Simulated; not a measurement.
# B4P6Pr2, PBE: a self-consistent calculation at fixed positions

Program: an electronic-structure code (development build), plane waves with its own PAW datasets. The cell is a stack of two films. It was generated, and needn't be a real material.

## Input

Lengths are in Å, energies in eV and positions fractional. Keys for the starting density, mixing and convergence are left out.

```yaml
crystal:
  lattice:
    - [3.690064, -0.013112, 0.007322]
    - [1.833676, 3.202693, 0.002042]
    - [0.034543, -0.008819, 17.51378]
  atoms:
    - { symbol: B, position: [0.530006, 0.393939, 0.043224] }
    - { symbol: B, position: [0.862226, 0.723599, 0.15881] }
    - { symbol: B, position: [0.196474, 0.058458, 0.272141] }
    - { symbol: B, position: [0.526154, 0.397505, 0.387187] }
    - { symbol: P, position: [0.865209, 0.726301, 0.071271] }
    - { symbol: P, position: [0.202117, 0.060308, 0.1875] }
    - { symbol: P, position: [0.528079, 0.390909, 0.299496] }
    - { symbol: P, position: [0.87408, 0.721744, 0.41644] }
    - { symbol: Pr, position: [0.533022, 0.353965, 0.67017] }
    - { symbol: Pr, position: [0.866155, 0.689228, 0.919049] }
    - { symbol: P, position: [0.866675, 0.69405, 0.54665] }
    - { symbol: P, position: [0.19823, 0.02726, 0.794644] }
kpoints:
  mp_grid: { grid: [6, 6, 1], shift: [0.5, 0.5, 0.5] }
magnetization:
  spin_polarized: false
scf:
  occupations: { method: fermi_dirac }
  lower_state_search: "off"
hamiltonian:
  pseudopotentials: { kind: paw }
  xc: pbe
basis:
  ecutwfc: 420
```

## Result

- Free energy: -19018.5870 eV per cell, -1584.8823 eV per atom (its zero depends on the PAW datasets)
- Energy extrapolated to zero smearing: -19018.1830 eV per cell
- Valence electrons: 68
- k-points at the start of the run: 18
- Spin: not polarised

Electrons near each atom are the smooth valence density's integral over a sphere (radii in Å: B 1.15, P 1.39, Pr 1.40). The spheres may overlap, only waves up to 11 Å⁻¹ are summed, and the values aren't ionic charges.

| Atom | Electrons |
|---|---|
| B 1 | 2.55 |
| B 2 | 3.40 |
| B 3 | 3.49 |
| B 4 | 3.33 |
| P 5 | 5.41 |
| P 6 | 5.42 |
| P 7 | 5.34 |
| P 8 | 4.56 |
| Pr 9 | 10.41 |
| Pr 10 | 10.45 |
| P 11 | 4.32 |
| P 12 | 4.34 |

Long-wave Fourier components of the smooth valence density, as its integral over the cell times exp(-iG·r), in electrons:

| h k l | d, Å | Re | Im |
|---|---|---|---|
| 0 0 1 | 17.514 | 3.98 | 1.61 |
| 0 0 2 | 8.757 | -2.95 | -0.65 |
| 0 0 3 | 5.838 | 6.98 | 4.09 |
| 0 0 4 | 4.378 | -6.40 | 8.26 |
| 0 0 5 | 3.503 | -5.58 | -1.35 |
| 0 1 0 | 3.209 | -6.21 | 3.34 |
| 1 0 0 | 3.209 | -0.09 | 6.93 |
| 1 1 0 | 3.189 | -2.96 | 6.55 |
| 1 0 1 | 3.159 | 4.13 | -0.42 |
| 0 1 -1 | 3.157 | 0.54 | 8.98 |
| 0 1 1 | 3.156 | 2.67 | 3.66 |
| 1 0 -1 | 3.154 | 8.49 | 3.84 |
| 1 1 1 | 3.139 | -9.35 | -0.56 |
| 1 1 -1 | 3.136 | -3.60 | -2.46 |

This state isn't known to be the ground state.
